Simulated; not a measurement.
# Na2Al2Y, r2SCAN: a self-consistent calculation at fixed positions

Program: an electronic-structure code (development build), plane waves with its own PAW datasets. The cell is a known structure type with other elements put in, at an estimated volume, with no exact symmetry. It was generated, and needn't be a real material.

## Input

Lengths are in Å, energies in eV and positions fractional. Keys for the starting density, mixing and convergence are left out.

```yaml
crystal:
  lattice:
    - [4.59479231, 0.05957552, 0.05811567]
    - [-2.24580142, 3.89042943, -0.07351405]
    - [0.0911702, -0.08053016, 6.99967737]
  atoms:
    - { symbol: Na, position: [0.332191, 0.679064, 0.257027] }
    - { symbol: Na, position: [0.649061, 0.334652, 0.73147] }
    - { symbol: Al, position: [0.34523, 0.661241, 0.647297] }
    - { symbol: Al, position: [0.66365, 0.325645, 0.352839] }
    - { symbol: "Y", position: [0.995322, 0.000813, 0.006059] }
kpoints:
  mp_grid: { grid: [5, 5, 3], shift: [0.5, 0.5, 0.0] }
magnetization:
  spin_polarized: false
scf:
  occupations: { method: gaussian, width: 0.2771 }
  lower_state_search: "off"
hamiltonian:
  pseudopotentials: { kind: paw }
  xc: r2scan
basis:
  ecutwfc: 500
```

## Result

- Free energy: -7913.8539 eV per cell, -1582.7708 eV per atom (its zero depends on the PAW datasets)
- Energy extrapolated to zero smearing: -7913.7600 eV per cell
- Valence electrons: 35
- k-points at the start of the run: 38
- Spin: not polarised

Electrons near each atom are the smooth valence density's integral over a sphere (radii in Å: Na 1.40, Al 1.40, Y 1.40). The spheres may overlap, only waves up to 11 Å⁻¹ are summed, and the values aren't ionic charges.

| Atom | Electrons |
|---|---|
| Na 1 | 8.59 |
| Na 2 | 8.59 |
| Al 3 | 1.82 |
| Al 4 | 1.84 |
| Y 5 | 8.70 |

Long-wave Fourier components of the smooth valence density, as its integral over the cell times exp(-iG·r), in electrons:

| h k l | d, Å | Re | Im |
|---|---|---|---|
| 0 0 1 | 6.997 | 5.11 | -0.41 |
| 1 0 0 | 4.009 | -2.49 | -0.22 |
| 0 1 0 | 3.918 | -1.29 | 0.20 |
| 1 -1 0 | 3.917 | -1.44 | -0.41 |
| 0 0 2 | 3.498 | -8.22 | -1.46 |
| 1 0 1 | 3.495 | -3.50 | -1.16 |
| 1 -1 1 | 3.468 | 17.8 | 1.79 |
| 1 0 -1 | 3.462 | 17.6 | 0.70 |
| 0 1 -1 | 3.453 | -4.29 | 1.19 |
| 0 1 1 | 3.385 | 17.8 | -0.37 |
| 1 -1 -1 | 3.369 | -4.37 | -0.45 |
| 1 -1 2 | 2.654 | 8.99 | 0.51 |
| 1 0 2 | 2.650 | 12.7 | 0.89 |
| 0 1 -2 | 2.640 | 11.8 | -0.55 |

This state isn't known to be the ground state.
